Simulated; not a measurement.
# Sc5Ru4Ge6, RPBE: a self-consistent calculation at fixed positions

Program: an electronic-structure code (development build), plane waves with its own PAW datasets. The cell is disordered. It was generated, and needn't be a real material.

## Input

Lengths are in Å, energies in eV and positions fractional. Keys for the starting density, mixing and convergence are left out.

```yaml
crystal:
  lattice:
    - [7.617047, -1.342846, 0.710981]
    - [0.126293, 5.904384, -0.064232]
    - [-0.660706, -1.593022, 6.058641]
  atoms:
    - { symbol: Sc, position: [0.006051, 0.250619, 0.897823] }
    - { symbol: Sc, position: [0.308473, 0.589242, 0.102605] }
    - { symbol: Sc, position: [0.471534, 0.999657, 0.924219] }
    - { symbol: Sc, position: [0.782624, 0.707948, 0.864315] }
    - { symbol: Sc, position: [0.579868, 0.41679, 0.314885] }
    - { symbol: Ru, position: [0.711391, 0.177962, 0.64115] }
    - { symbol: Ru, position: [0.189472, 0.113411, 0.205779] }
    - { symbol: Ru, position: [0.857651, 0.799476, 0.411377] }
    - { symbol: Ru, position: [0.258535, 0.06493, 0.599398] }
    - { symbol: Ge, position: [0.477587, 0.436105, 0.731564] }
    - { symbol: Ge, position: [0.028423, 0.460937, 0.557322] }
    - { symbol: Ge, position: [0.513588, 0.964688, 0.329481] }
    - { symbol: Ge, position: [0.128844, 0.805623, 0.841698] }
    - { symbol: Ge, position: [0.339213, 0.656216, 0.543641] }
    - { symbol: Ge, position: [0.79687, 0.095359, 0.202861] }
kpoints:
  mp_grid: { grid: [3, 3, 3], shift: [0.5, 0.5, 0.0] }
magnetization:
  spin_polarized: false
scf:
  occupations: { method: fermi_dirac }
  lower_state_search: "off"
hamiltonian:
  pseudopotentials: { kind: paw }
  xc: rpbe
basis:
  ecutwfc: 420
```

## Result

- Free energy: -60047.9199 eV per cell, -4003.1947 eV per atom (its zero depends on the PAW datasets)
- Energy extrapolated to zero smearing: -60047.6978 eV per cell
- Valence electrons: 203
- k-points at the start of the run: 14
- Spin: not polarised

Electrons near each atom are the smooth valence density's integral over a sphere (radii in Å: Sc 1.40, Ru 1.40, Ge 1.40). The spheres may overlap, only waves up to 11 Å⁻¹ are summed, and the values aren't ionic charges.

| Atom | Electrons |
|---|---|
| Sc 1 | 9.63 |
| Sc 2 | 9.72 |
| Sc 3 | 9.76 |
| Sc 4 | 9.59 |
| Sc 5 | 9.74 |
| Ru 6 | 15.18 |
| Ru 7 | 15.00 |
| Ru 8 | 14.87 |
| Ru 9 | 15.25 |
| Ge 10 | 13.37 |
| Ge 11 | 13.02 |
| Ge 12 | 13.33 |
| Ge 13 | 13.40 |
| Ge 14 | 13.35 |
| Ge 15 | 13.20 |

Long-wave Fourier components of the smooth valence density, as its integral over the cell times exp(-iG·r), in electrons:

| h k l | d, Å | Re | Im |
|---|---|---|---|
| 1 0 0 | 7.675 | -6.97 | -10.5 |
| 0 0 1 | 6.073 | -23.5 | 8.66 |
| 0 1 0 | 5.629 | 20.7 | -3.96 |
| 1 -1 0 | 4.905 | -6.43 | 0.94 |
| 0 1 -1 | 4.811 | 9.52 | 18.8 |
| 1 0 -1 | 4.791 | -3.56 | -7.83 |
| 1 0 1 | 4.734 | 14.7 | 0.57 |
| 1 -1 1 | 4.314 | 21.2 | -6.16 |
| 1 1 0 | 4.244 | 9.21 | 6.02 |
| 1 1 -1 | 3.874 | 5.31 | -16.1 |
| 2 0 0 | 3.838 | -9.63 | 5.46 |
| 0 1 1 | 3.673 | 4.74 | -19.1 |
| 1 -1 -1 | 3.458 | -7.06 | 10.8 |
| 2 -1 0 | 3.420 | -2.87 | -0.14 |

This state isn't known to be the ground state.
